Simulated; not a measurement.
# YCl6LiRb2, PBE: a self-consistent calculation at fixed positions

Program: an electronic-structure code (development build), plane waves with its own PAW datasets. The cell is a known structure type with other elements put in, then strained and with its atoms displaced. It was generated, and needn't be a real material.

## Input

Lengths are in Å, energies in eV and positions fractional. Keys for the starting density, mixing and convergence are left out.

```yaml
crystal:
  lattice:
    - [0.119179, 5.004045, 5.214819]
    - [5.360041, 0.016703, 5.317296]
    - [5.346972, 5.093452, 0.029772]
  atoms:
    - { symbol: "Y", position: [0.986661, 0.02227, 0.002451], spin: 0.1 }
    - { symbol: Cl, position: [0.737912, 0.255064, 0.244291], spin: 0.1 }
    - { symbol: Cl, position: [0.221567, 0.773633, 0.252275], spin: 0.1 }
    - { symbol: Cl, position: [0.267323, 0.754547, 0.72977], spin: 0.1 }
    - { symbol: Cl, position: [0.739845, 0.245284, 0.772607], spin: 0.1 }
    - { symbol: Cl, position: [0.247231, 0.217301, 0.760626], spin: 0.1 }
    - { symbol: Cl, position: [0.789988, 0.735709, 0.225621], spin: 0.1 }
    - { symbol: Li, position: [0.49505, 0.519319, 0.501303], spin: 0.1 }
    - { symbol: Rb, position: [0.267223, 0.247488, 0.24593], spin: 0.1 }
    - { symbol: Rb, position: [0.737784, 0.733885, 0.759318], spin: 0.1 }
kpoints:
  mp_grid: { grid: [3, 3, 3], shift: [0.0, 0.0, 0.0] }
magnetization:
  spin_polarized: true
scf:
  occupations: { method: fermi_dirac, width: 0.0207 }
hamiltonian:
  pseudopotentials: { kind: paw }
  xc: pbe
basis:
  ecutwfc: 420
total_charge: 1.0
```

## Result

- Free energy: -17087.2554 eV per cell, -1708.7255 eV per atom (its zero depends on the PAW datasets)
- Energy extrapolated to zero smearing: -17087.2479 eV per cell
- Valence electrons: 73
- k-points at the start of the run: 14
- Spin: collinear
- Total spin moment of the cell: about 0.6 μB

Electrons near each atom are the smooth valence density's integral over a sphere (radii in Å: Y 1.40, Cl 1.28, Li 1.40, Rb 1.40). The spheres may overlap, only waves up to 11 Å⁻¹ are summed, and the values aren't ionic charges. The spin moments are the program's own, from other spheres that don't overlap.

| Atom | Electrons | Spin moment, μB |
|---|---|---|
| Y 1 | 9.11 | 0.00 |
| Cl 2 | 6.20 | 0.03 |
| Cl 3 | 6.21 | 0.07 |
| Cl 4 | 6.12 | 0.15 |
| Cl 5 | 6.24 | 0.04 |
| Cl 6 | 6.24 | 0.05 |
| Cl 7 | 6.17 | 0.14 |
| Li 8 | 2.46 | 0.00 |
| Rb 9 | 7.42 | 0.00 |
| Rb 10 | 7.42 | 0.00 |

Long-wave Fourier components of the smooth valence density, as its integral over the cell times exp(-iG·r), in electrons:

| h k l | d, Å | Re | Im |
|---|---|---|---|
| 1 1 1 | 6.055 | 9.48 | -0.28 |
| 0 1 0 | 6.030 | 7.30 | -0.94 |
| 0 0 1 | 6.016 | 8.36 | -0.16 |
| 1 0 0 | 5.876 | 6.01 | 0.58 |
| 0 1 1 | 5.292 | 8.03 | -2.14 |
| 1 1 0 | 5.250 | 8.68 | -1.42 |
| 1 0 1 | 5.039 | 8.32 | 0.45 |
| 1 2 1 | 3.775 | 9.96 | -3.72 |
| 1 1 2 | 3.688 | 9.87 | 0.14 |
| 1 0 -1 | 3.681 | 10.0 | 4.76 |
| 0 1 -1 | 3.662 | 9.87 | -2.35 |
| 1 -1 0 | 3.612 | 9.41 | -2.98 |
| 2 1 1 | 3.609 | 9.69 | -0.36 |
| 1 2 2 | 3.211 | 3.21 | -0.83 |

This state isn't known to be the ground state.
